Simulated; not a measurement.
# NbS2, HSE06: a self-consistent calculation at fixed positions

Program: an electronic-structure code (development build), plane waves with its own PAW datasets. The cell matches entry 1540868 of the Crystallography Open Database, at 1.045 times its volume per atom.

## Input

Lengths are in Å, energies in eV and positions fractional. Keys for the starting density, mixing and convergence are left out.

```yaml
crystal:
  lattice:
    - [1.680555, 2.87247, 0.0]
    - [1.680555, -2.87247, 0.0]
    - [1.193549, 0.0, -22.548348]
  atoms:
    - { symbol: Nb, position: [0.9284, 0.0716, 0.0], spin: 1.0 }
    - { symbol: S, position: [0.2895, 0.7617, 0.92891], spin: 0.0 }
    - { symbol: S, position: [0.2383, 0.7105, 0.07109], spin: 0.0 }
kpoints:
  mp_grid: { grid: [6, 6, 1], shift: [0, 0, 0] }
magnetization:
  spin_polarized: true
scf:
  occupations: { method: cold, width: 0.1097 }
hamiltonian:
  pseudopotentials: { kind: paw }
  xc: hse06
basis:
  ecutwfc: 420
```

## Result

- Free energy: -6362.8019 eV per cell, -2120.9340 eV per atom (its zero depends on the PAW datasets)
- Energy extrapolated to zero smearing: -6362.8019 eV per cell
- Valence electrons: 25
- k-points at the start of the run: 13
- Spin: collinear
- Total spin moment of the cell: about 1.0 μB

Electrons near each atom are the smooth valence density's integral over a sphere (radii in Å: Nb 1.40, S 1.32). The spheres may overlap, only waves up to 11 Å⁻¹ are summed, and the values aren't ionic charges. The spin moments are the program's own, from other spheres that don't overlap.

| Atom | Electrons | Spin moment, μB |
|---|---|---|
| Nb 1 | 11.34 | 0.57 |
| S 2 | 5.40 | 0.00 |
| S 3 | 5.40 | 0.00 |

Long-wave Fourier components of the smooth valence density, as the integral over the cell of the density times exp(-iG·r), in electrons:

| h k l | d, Å | Re | Im |
|---|---|---|---|
| 0 0 1 | 22.548 | 23.5 | 0.00 |
| 0 0 2 | 11.274 | 19.3 | 0.00 |
| 0 0 3 | 7.516 | 13.8 | 0.00 |
| 0 0 4 | 5.637 | 8.39 | 0.00 |
| 0 0 5 | 4.510 | 4.26 | 0.00 |
| 0 0 6 | 3.758 | 1.95 | 0.00 |
| 0 0 7 | 3.221 | 1.36 | 0.00 |
| 0 1 0 | 2.898 | 5.40 | 2.08 |
| 1 0 0 | 2.898 | 5.40 | -2.08 |
| 0 1 1 | 2.891 | 5.40 | 1.94 |
| 1 0 1 | 2.891 | 5.40 | -1.94 |
| 1 -1 0 | 2.873 | -0.84 | 5.86 |
| 0 1 -1 | 2.858 | 5.38 | 1.22 |
| 1 0 -1 | 2.858 | 5.38 | -1.22 |

This state isn't known to be the ground state.
